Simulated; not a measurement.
# Co5Tb, a composed functional: a self-consistent calculation at fixed positions

Program: an electronic-structure code (development build), plane waves with its own PAW datasets. The cell is strained, with displaced atoms. It was generated, and needn't be a real material.

## Input

Lengths are in Å, energies in eV and positions fractional. Keys for the starting density, mixing and convergence are left out.

```yaml
crystal:
  lattice:
    - [4.933486, 0.000517, 0.001418]
    - [-2.466295, 4.273547, 3.5e-05]
    - [0.001141, 0.000692, 3.968223]
  atoms:
    - { symbol: Co, position: [0.239217, 0.671873, 0.030907] }
    - { symbol: Co, position: [0.703234, 0.320678, 0.017177] }
    - { symbol: Co, position: [0.531193, 0.988542, 0.540204] }
    - { symbol: Co, position: [0.545486, 0.600442, 0.524287] }
    - { symbol: Co, position: [0.012572, 0.465058, 0.53513] }
    - { symbol: Tb, position: [0.951447, 0.986245, 0.004783] }
kpoints:
  mp_grid: { grid: [4, 4, 5], shift: [0.0, 0.0, 0.5] }
magnetization:
  spin_polarized: false
scf:
  occupations: { method: fermi_dirac, width: 0.0474 }
  lower_state_search: "off"
hamiltonian:
  pseudopotentials: { kind: paw }
  xc: { exchange: { slater: 0.27, pbe: 0.73 }, correlation: lyp }
basis:
  ecutwfc: 420
```

## Result

- Free energy: -35359.3005 eV per cell, -5893.2168 eV per atom (its zero depends on the PAW datasets)
- Energy extrapolated to zero smearing: -35359.1511 eV per cell
- Valence electrons: 104
- k-points at the start of the run: 42
- Spin: not polarised

Electrons near each atom are the smooth valence density's integral over a sphere (radii in Å: Co 1.39, Tb 1.40). The spheres may overlap, only waves up to 11 Å⁻¹ are summed, and the values aren't ionic charges.

| Atom | Electrons |
|---|---|
| Co 1 | 17.06 |
| Co 2 | 16.98 |
| Co 3 | 17.37 |
| Co 4 | 17.14 |
| Co 5 | 17.12 |
| Tb 6 | 17.11 |

Long-wave Fourier components of the smooth valence density, as its integral over the cell times exp(-iG·r), in electrons:

| h k l | d, Å | Re | Im |
|---|---|---|---|
| 0 1 0 | 4.274 | -10.0 | 7.41 |
| 1 0 0 | 4.273 | -3.05 | 9.57 |
| 1 -1 0 | 4.272 | -24.1 | 12.4 |
| 0 0 1 | 3.968 | 0.44 | 4.13 |
| 1 0 1 | 2.909 | 17.6 | -4.00 |
| 0 1 1 | 2.909 | 10.2 | -4.61 |
| 1 -1 1 | 2.908 | 0.32 | -12.7 |
| 0 1 -1 | 2.908 | 9.79 | -5.18 |
| 1 -1 -1 | 2.907 | 4.54 | -10.8 |
| 1 0 -1 | 2.907 | 21.5 | 0.49 |
| 1 1 0 | 2.467 | 14.2 | -1.07 |
| 1 -2 0 | 2.467 | 21.7 | -7.26 |
| 2 -1 0 | 2.467 | 10.2 | 7.99 |
| 0 2 0 | 2.137 | 18.4 | -3.02 |

This state isn't known to be the ground state.
